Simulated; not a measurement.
# TiF4, PBE: a self-consistent calculation at fixed positions

Program: an electronic-structure code (development build), plane waves with its own PAW datasets. The cell is a known structure type with other elements put in, at an estimated volume. It was generated, and needn't be a real material.

## Input

Lengths are in Å, energies in eV and positions fractional. Keys for the starting density, mixing and convergence are left out.

```yaml
crystal:
  lattice:
    - [0.0, 3.85795598, 0.0]
    - [3.85795598, 0.0, 0.0]
    - [1.92897748, 1.92897748, -3.77698572]
  atoms:
    - { symbol: Ti, position: [0.0, 0.0, 0.0] }
    - { symbol: F, position: [0.237, 0.237, 0.526] }
    - { symbol: F, position: [0.763, 0.763, 0.474] }
    - { symbol: F, position: [0.5, 0.0, 0.0] }
    - { symbol: F, position: [0.0, 0.5, 0.0] }
kpoints:
  mp_grid: { grid: [5, 5, 5], shift: [0.0, 0.0, 0.0] }
magnetization:
  spin_polarized: false
scf:
  occupations: { method: fermi_dirac }
  lower_state_search: "off"
hamiltonian:
  pseudopotentials: { kind: paw }
  xc: pbe
basis:
  ecutwfc: 420
```

## Result

- Free energy: -5738.3059 eV per cell, -1147.6612 eV per atom (its zero depends on the PAW datasets)
- Energy extrapolated to zero smearing: -5738.3059 eV per cell
- Valence electrons: 40
- k-points at the start of the run: 18
- Spin: not polarised

Electrons near each atom are the smooth valence density's integral over a sphere (radii in Å: Ti 1.40, F 0.96). The spheres may overlap, only waves up to 11 Å⁻¹ are summed, and the values aren't ionic charges.

| Atom | Electrons |
|---|---|
| Ti 1 | 12.34 |
| F 2 | 6.71 |
| F 3 | 6.71 |
| F 4 | 6.76 |
| F 5 | 6.76 |

Long-wave Fourier components of the smooth valence density, as the integral over the cell of the density times exp(-iG·r), in electrons:

| h k l | d, Å | Re | Im |
|---|---|---|---|
| 0 0 1 | 3.777 | 8.20 | 0.00 |
| 0 1 0 | 3.436 | 8.70 | 0.00 |
| 0 1 1 | 3.436 | 8.70 | 0.00 |
| 1 0 0 | 3.436 | 8.70 | 0.00 |
| 1 0 1 | 3.436 | 8.70 | 0.00 |
| 1 1 1 | 2.728 | 6.59 | 0.00 |
| 1 -1 0 | 2.728 | 6.59 | 0.00 |
| 1 1 0 | 2.212 | -12.1 | 0.00 |
| 1 1 2 | 2.212 | -12.1 | 0.00 |
| 1 -1 1 | 2.212 | -12.1 | 0.00 |
| 1 -1 -1 | 2.212 | -12.1 | 0.00 |
| 0 1 2 | 2.109 | 2.92 | 0.00 |
| 0 1 -1 | 2.109 | 2.92 | 0.00 |
| 1 0 2 | 2.109 | 2.92 | 0.00 |

This state isn't known to be the ground state.
